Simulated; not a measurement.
# F4Mn2As, PBE: a self-consistent calculation at fixed positions

Program: an electronic-structure code (development build), plane waves with its own PAW datasets. The cell is a crystal's, with a point defect. It was generated, and needn't be a real material.

## Input

Lengths are in Å, energies in eV and positions fractional. Keys for the starting density, mixing and convergence are left out.

```yaml
crystal:
  lattice:
    - [5.095356, 0.065421, -0.091236]
    - [0.065421, 5.431309, 0.080819]
    - [-0.062147, 0.055052, 3.675674]
  atoms:
    - { symbol: F, position: [0.262555, 0.29284, 0.029688] }
    - { symbol: F, position: [0.154251, 0.776703, 0.535379] }
    - { symbol: F, position: [0.730942, 0.688891, 0.079967] }
    - { symbol: F, position: [0.81733, 0.139515, 0.511422] }
    - { symbol: Mn, position: [0.002984, 0.020329, 0.973596] }
    - { symbol: Mn, position: [0.485205, 0.514499, 0.506753] }
    - { symbol: As, position: [0.486641, 0.986566, 0.337614] }
kpoints:
  mp_grid: { grid: [4, 4, 5], shift: [0.5, 0.0, 0.5] }
magnetization:
  spin_polarized: false
scf:
  occupations: { method: cold, width: 0.0157 }
  lower_state_search: "off"
hamiltonian:
  pseudopotentials: { kind: paw }
  xc: pbe
total_charge: 2
basis:
  ecutwfc: 420
```

## Result

- Free energy: -15893.3709 eV per cell, -2270.4816 eV per atom (its zero depends on the PAW datasets)
- Energy extrapolated to zero smearing: -15893.3708 eV per cell
- Valence electrons: 71
- k-points at the start of the run: 40
- Spin: not polarised

Electrons near each atom are the smooth valence density's integral over a sphere (radii in Å: F 0.96, Mn 1.40, As 1.40). The spheres may overlap, only waves up to 11 Å⁻¹ are summed, and the values aren't ionic charges.

| Atom | Electrons |
|---|---|
| F 1 | 6.58 |
| F 2 | 6.57 |
| F 3 | 6.54 |
| F 4 | 6.64 |
| Mn 5 | 13.88 |
| Mn 6 | 13.53 |
| As 7 | 13.55 |

Long-wave Fourier components of the smooth valence density, as its integral over the cell times exp(-iG·r), in electrons:

| h k l | d, Å | Re | Im |
|---|---|---|---|
| 0 1 0 | 5.428 | 13.6 | 1.87 |
| 1 0 0 | 5.092 | -7.33 | -2.00 |
| 1 1 0 | 3.762 | 11.9 | -0.36 |
| 0 0 1 | 3.673 | -6.50 | -9.26 |
| 1 -1 0 | 3.667 | 16.0 | 4.07 |
| 0 1 1 | 3.086 | 9.22 | -10.0 |
| 1 0 -1 | 3.030 | 17.8 | -10.9 |
| 0 1 -1 | 3.000 | 6.11 | 0.85 |
| 1 0 1 | 2.930 | 20.5 | 10.7 |
| 0 2 0 | 2.714 | 14.0 | -6.96 |
| 1 -1 -1 | 2.657 | 19.8 | -7.55 |
| 1 1 -1 | 2.635 | -10.8 | -18.3 |
| 1 1 1 | 2.622 | -15.7 | 9.43 |
| 2 0 0 | 2.546 | 12.6 | 1.59 |

This state isn't known to be the ground state.
